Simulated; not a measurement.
# NZnLi, a composed functional: a self-consistent calculation at fixed positions

Program: an electronic-structure code (development build), plane waves with its own PAW datasets. The cell is strained, with displaced atoms. It was generated, and needn't be a real material.

## Input

Lengths are in Å, energies in eV and positions fractional. Keys for the starting density, mixing and convergence are left out.

```yaml
crystal:
  lattice:
    - [0.001988, 2.359031, 2.354401]
    - [2.353637, -0.000586, 2.356975]
    - [2.350839, 2.358806, 0.002212]
  atoms:
    - { symbol: "N", position: [0.993913, 0.006177, 0.992029] }
    - { symbol: Zn, position: [0.758044, 0.73312, 0.755523] }
    - { symbol: Li, position: [0.252989, 0.246161, 0.24807] }
kpoints:
  mp_grid: { grid: [4, 4, 4], shift: [0, 0, 0] }
magnetization:
  spin_polarized: false
scf:
  occupations: { method: gaussian, width: 0.0884 }
hamiltonian:
  pseudopotentials: { kind: paw }
  xc: { exchange: pbesol, correlation: pbesol, exx: { coeff: 0.174 } }
basis:
  ecutwfc: 420
```

## Result

The hybrid ran on the mesh above. Its free energy and density were then corrected to a 7×7×7 mesh, by adding the change that a PBEsol run showed between the two meshes.

- Free energy: -3872.4166 eV per cell, -1290.8055 eV per atom (its zero depends on the PAW datasets)
- Valence electrons: 20
- k-points at the start of the run: 36
- Spin: not polarised

Electrons near each atom are the smooth valence density's integral over a sphere (radii in Å: N 1.02, Zn 1.40, Li 1.40). The spheres may overlap, only waves up to 11 Å⁻¹ are summed, and the values aren't ionic charges.

| Atom | Electrons |
|---|---|
| N 1 | 4.97 |
| Zn 2 | 12.04 |
| Li 3 | 4.09 |

Long-wave Fourier components of the smooth valence density, as the integral over the cell of the density times exp(-iG·r), in electrons:

| h k l | d, Å | Re | Im |
|---|---|---|---|
| 0 1 0 | 2.722 | 2.42 | 6.02 |
| 1 1 1 | 2.721 | 3.35 | -6.02 |
| 1 0 0 | 2.718 | 3.58 | 6.30 |
| 0 0 1 | 2.717 | 3.50 | 6.34 |
| 1 0 1 | 2.359 | -6.26 | 0.87 |
| 1 1 0 | 2.355 | -6.26 | -0.42 |
| 0 1 1 | 2.351 | -6.24 | -0.55 |
| 0 1 -1 | 1.667 | 8.05 | 0.67 |
| 2 1 1 | 1.666 | 8.10 | -0.05 |
| 1 -1 0 | 1.666 | 8.02 | -0.81 |
| 1 2 1 | 1.665 | 8.06 | 0.76 |
| 1 1 2 | 1.665 | 8.09 | 0.09 |
| 1 0 -1 | 1.662 | 8.07 | -0.14 |
| 1 -1 1 | 1.422 | 1.64 | 3.45 |

This state isn't known to be the ground state.
